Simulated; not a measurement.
# Na2N4Ni2, a composed functional: a self-consistent calculation at fixed positions

Program: an electronic-structure code (development build), plane waves with its own PAW datasets. The cell is a known structure type with other elements put in, then strained and with its atoms displaced. It was generated, and needn't be a real material.

## Input

Lengths are in Å, energies in eV and positions fractional. Keys for the starting density, mixing and convergence are left out.

```yaml
crystal:
  lattice:
    - [-2.458227, 2.55919, 3.42622]
    - [2.391951, -2.242681, 3.153392]
    - [2.511698, 2.296151, -3.20063]
  atoms:
    - { symbol: Na, position: [0.496942, 0.507228, 0.998289] }
    - { symbol: Na, position: [0.244001, 0.747525, 0.486416] }
    - { symbol: "N", position: [0.369331, 0.248694, 0.374824] }
    - { symbol: "N", position: [0.755335, 0.12681, 0.130022] }
    - { symbol: "N", position: [0.884326, 0.000426, 0.632643] }
    - { symbol: "N", position: [0.994661, 0.614089, 0.858538] }
    - { symbol: Ni, position: [0.992421, 0.00092, 0.00186] }
    - { symbol: Ni, position: [0.748876, 0.256241, 0.501832] }
kpoints:
  mp_grid: { grid: [5, 5, 5], shift: [0.0, 0.0, 0.5] }
magnetization:
  spin_polarized: false
scf:
  occupations: { method: fermi_dirac }
  lower_state_search: "off"
hamiltonian:
  pseudopotentials: { kind: paw }
  xc:
    exchange: { pbe: { weight: 1.0, kappa: 0.941, mu: 0.1796 } }
    correlation: pbe
basis:
  ecutwfc: 420
```

## Result

- Free energy: -16130.5859 eV per cell, -2016.3232 eV per atom (its zero depends on the PAW datasets)
- Energy extrapolated to zero smearing: -16130.5252 eV per cell
- Valence electrons: 74
- k-points at the start of the run: 63
- Spin: not polarised

Electrons near each atom are the smooth valence density's integral over a sphere (radii in Å: Na 1.40, N 1.02, Ni 1.38). The spheres may overlap, only waves up to 11 Å⁻¹ are summed, and the values aren't ionic charges.

| Atom | Electrons |
|---|---|
| Na 1 | 8.54 |
| Na 2 | 8.57 |
| N 3 | 5.21 |
| N 4 | 5.43 |
| N 5 | 5.57 |
| N 6 | 5.48 |
| Ni 7 | 21.37 |
| Ni 8 | 21.32 |

Long-wave Fourier components of the smooth valence density, as its integral over the cell times exp(-iG·r), in electrons:

| h k l | d, Å | Re | Im |
|---|---|---|---|
| 1 0 0 | 4.082 | 12.3 | 12.2 |
| 1 0 -1 | 3.967 | 12.0 | -10.8 |
| 0 1 0 | 3.887 | 10.6 | -11.6 |
| 0 1 -1 | 3.728 | 11.5 | 11.8 |
| 0 0 1 | 3.484 | -0.22 | -0.26 |
| 1 -1 0 | 3.404 | 0.17 | 0.45 |
| 1 1 -1 | 3.278 | 0.14 | 1.00 |
| 2 0 -1 | 2.464 | 35.9 | -6.67 |
| 1 1 0 | 2.454 | 36.0 | 7.83 |
| 1 -1 -1 | 2.451 | 30.2 | 1.76 |
| 1 -1 1 | 2.419 | 30.4 | 2.22 |
| 1 1 -2 | 2.327 | 34.8 | 6.97 |
| 0 2 -1 | 2.271 | 34.5 | -9.03 |
| 1 0 1 | 2.126 | 5.30 | 0.78 |

This state isn't known to be the ground state.
